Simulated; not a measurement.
# La2Pd2K2O6, a composed functional: a self-consistent calculation at fixed positions

Program: an electronic-structure code (development build), plane waves with its own PAW datasets. The cell matches entry 4307584 of the Crystallography Open Database, at 0.976 times its volume per atom.

## Input

Lengths are in Å, energies in eV and positions fractional. Keys for the starting density, mixing and convergence are left out.

```yaml
crystal:
  lattice:
    - [6.65753638, 1.97595394, 0.0]
    - [6.65753638, -1.97595394, 0.0]
    - [1.99074384, 0.0, -7.10897043]
  atoms:
    - { symbol: La, position: [0.65026, 0.65026, 0.91728] }
    - { symbol: La, position: [0.34974, 0.34974, 0.08272] }
    - { symbol: Pd, position: [0.00608, 0.00608, 0.22541] }
    - { symbol: Pd, position: [0.99392, 0.99392, 0.77459] }
    - { symbol: K, position: [0.35744, 0.35744, 0.5652] }
    - { symbol: K, position: [0.64256, 0.64256, 0.4348] }
    - { symbol: O, position: [0.8345, 0.8345, 0.8642] }
    - { symbol: O, position: [0.1655, 0.1655, 0.1358] }
    - { symbol: O, position: [0.4941, 0.4941, 0.797] }
    - { symbol: O, position: [0.5059, 0.5059, 0.203] }
    - { symbol: O, position: [0.151, 0.151, 0.7138] }
    - { symbol: O, position: [0.849, 0.849, 0.2862] }
kpoints:
  mp_grid: { grid: [5, 5, 3], shift: [0.0, 0.0, 0.0] }
magnetization:
  spin_polarized: false
scf:
  occupations: { method: fermi_dirac }
  lower_state_search: "off"
hamiltonian:
  pseudopotentials: { kind: paw }
  xc: { exchange: b88, correlation: lyp }
basis:
  ecutwfc: 420
```

## Result

- Free energy: -33025.8193 eV per cell, -2752.1516 eV per atom (its zero depends on the PAW datasets)
- Energy extrapolated to zero smearing: -33025.8043 eV per cell
- Valence electrons: 112
- k-points at the start of the run: 24
- Spin: not polarised

Electrons near each atom are the smooth valence density's integral over a sphere (radii in Å: La 1.40, Pd 1.40, K 1.40, O 0.95). The spheres may overlap, only waves up to 11 Å⁻¹ are summed, and the values aren't ionic charges.

| Atom | Electrons |
|---|---|
| La 1 | 8.30 |
| La 2 | 8.30 |
| Pd 3 | 17.72 |
| Pd 4 | 17.72 |
| K 5 | 7.90 |
| K 6 | 7.90 |
| O 7 | 5.67 |
| O 8 | 5.67 |
| O 9 | 5.76 |
| O 10 | 5.76 |
| O 11 | 5.66 |
| O 12 | 5.66 |

Long-wave Fourier components of the smooth valence density, as its integral over the cell times exp(-iG·r), in electrons:

| h k l | d, Å | Re | Im |
|---|---|---|---|
| 0 0 1 | 7.109 | 14.4 | 0.00 |
| 1 1 0 | 6.411 | 25.7 | 0.00 |
| 1 1 1 | 5.566 | 5.51 | 0.00 |
| 1 1 -1 | 4.228 | 3.01 | 0.00 |
| 0 1 0 | 3.777 | 13.7 | 0.00 |
| 1 0 0 | 3.777 | 13.7 | 0.00 |
| 0 0 2 | 3.554 | -29.9 | 0.00 |
| 1 1 2 | 3.540 | -29.4 | 0.00 |
| 0 1 1 | 3.451 | 4.73 | 0.00 |
| 1 0 1 | 3.451 | 4.73 | 0.00 |
| 2 2 1 | 3.271 | 1.93 | 0.00 |
| 0 1 -1 | 3.231 | 3.95 | 0.00 |
| 1 0 -1 | 3.231 | 3.95 | 0.00 |
| 2 2 0 | 3.205 | 3.78 | 0.00 |

This state isn't known to be the ground state.
